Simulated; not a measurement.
# Mg2In4S8, r2SCAN: a self-consistent calculation at fixed positions

Program: an electronic-structure code (development build), plane waves with its own PAW datasets. The cell is strained, with displaced atoms. It was generated, and needn't be a real material.

## Input

Lengths are in Å, energies in eV and positions fractional. Keys for the starting density, mixing and convergence are left out.

```yaml
crystal:
  lattice:
    - [-0.086284, 5.185108, 5.322355]
    - [5.320585, -0.106303, 5.342374]
    - [5.29784, 5.182383, -0.083559]
  atoms:
    - { symbol: Mg, position: [0.975674, 0.011674, 0.97745] }
    - { symbol: Mg, position: [0.255338, 0.21346, 0.260446] }
    - { symbol: In, position: [0.666952, 0.635594, 0.619591] }
    - { symbol: In, position: [0.110733, 0.629604, 0.674339] }
    - { symbol: In, position: [0.654866, 0.62496, 0.087488] }
    - { symbol: In, position: [0.607256, 0.129707, 0.608275] }
    - { symbol: S, position: [0.388234, 0.390562, 0.373398] }
    - { symbol: S, position: [0.388725, 0.845033, 0.869227] }
    - { symbol: S, position: [0.398722, 0.37251, 0.836737] }
    - { symbol: S, position: [0.852735, 0.416986, 0.859696] }
    - { symbol: S, position: [0.869091, 0.388187, 0.353305] }
    - { symbol: S, position: [0.886984, 0.842799, 0.89418] }
    - { symbol: S, position: [0.391423, 0.883633, 0.328726] }
    - { symbol: S, position: [0.87288, 0.869238, 0.402628] }
kpoints:
  mp_grid: { grid: [3, 3, 3], shift: [0.5, 0.0, 0.0] }
magnetization:
  spin_polarized: false
scf:
  occupations: { method: fermi_dirac }
  lower_state_search: "off"
hamiltonian:
  pseudopotentials: { kind: paw }
  xc: r2scan
basis:
  ecutwfc: 500
```

## Result

- Free energy: -33557.2295 eV per cell, -2396.9450 eV per atom (its zero depends on the PAW datasets)
- Energy extrapolated to zero smearing: -33557.2295 eV per cell
- Valence electrons: 120
- k-points at the start of the run: 14
- Spin: not polarised

Electrons near each atom are the smooth valence density's integral over a sphere (radii in Å: Mg 1.40, In 1.40, S 1.32). The spheres may overlap, only waves up to 11 Å⁻¹ are summed, and the values aren't ionic charges.

| Atom | Electrons |
|---|---|
| Mg 1 | 9.17 |
| Mg 2 | 9.35 |
| In 3 | 11.63 |
| In 4 | 11.52 |
| In 5 | 11.61 |
| In 6 | 11.44 |
| S 7 | 5.42 |
| S 8 | 5.43 |
| S 9 | 5.42 |
| S 10 | 5.69 |
| S 11 | 5.41 |
| S 12 | 5.67 |
| S 13 | 5.46 |
| S 14 | 5.48 |

Long-wave Fourier components of the smooth valence density, as the integral over the cell of the density times exp(-iG·r), in electrons:

| h k l | d, Å | Re | Im |
|---|---|---|---|
| 0 1 0 | 6.202 | -7.08 | 9.69 |
| 1 0 0 | 6.169 | -5.49 | 12.8 |
| 0 0 1 | 6.164 | -4.14 | 10.8 |
| 1 1 1 | 6.036 | -7.84 | -8.64 |
| 1 1 0 | 5.373 | -7.25 | -0.36 |
| 0 1 1 | 5.351 | -7.47 | -0.23 |
| 1 0 1 | 5.235 | 0.80 | 3.38 |
| 1 0 -1 | 3.815 | 16.7 | -1.97 |
| 0 1 -1 | 3.787 | 15.1 | 8.67 |
| 1 -1 0 | 3.782 | 15.0 | -8.44 |
| 1 2 1 | 3.769 | 15.1 | 6.04 |
| 2 1 1 | 3.713 | 15.8 | 11.5 |
| 1 1 2 | 3.704 | 13.8 | 4.94 |
| 1 1 -1 | 3.253 | 22.7 | -18.4 |

This state isn't known to be the ground state.
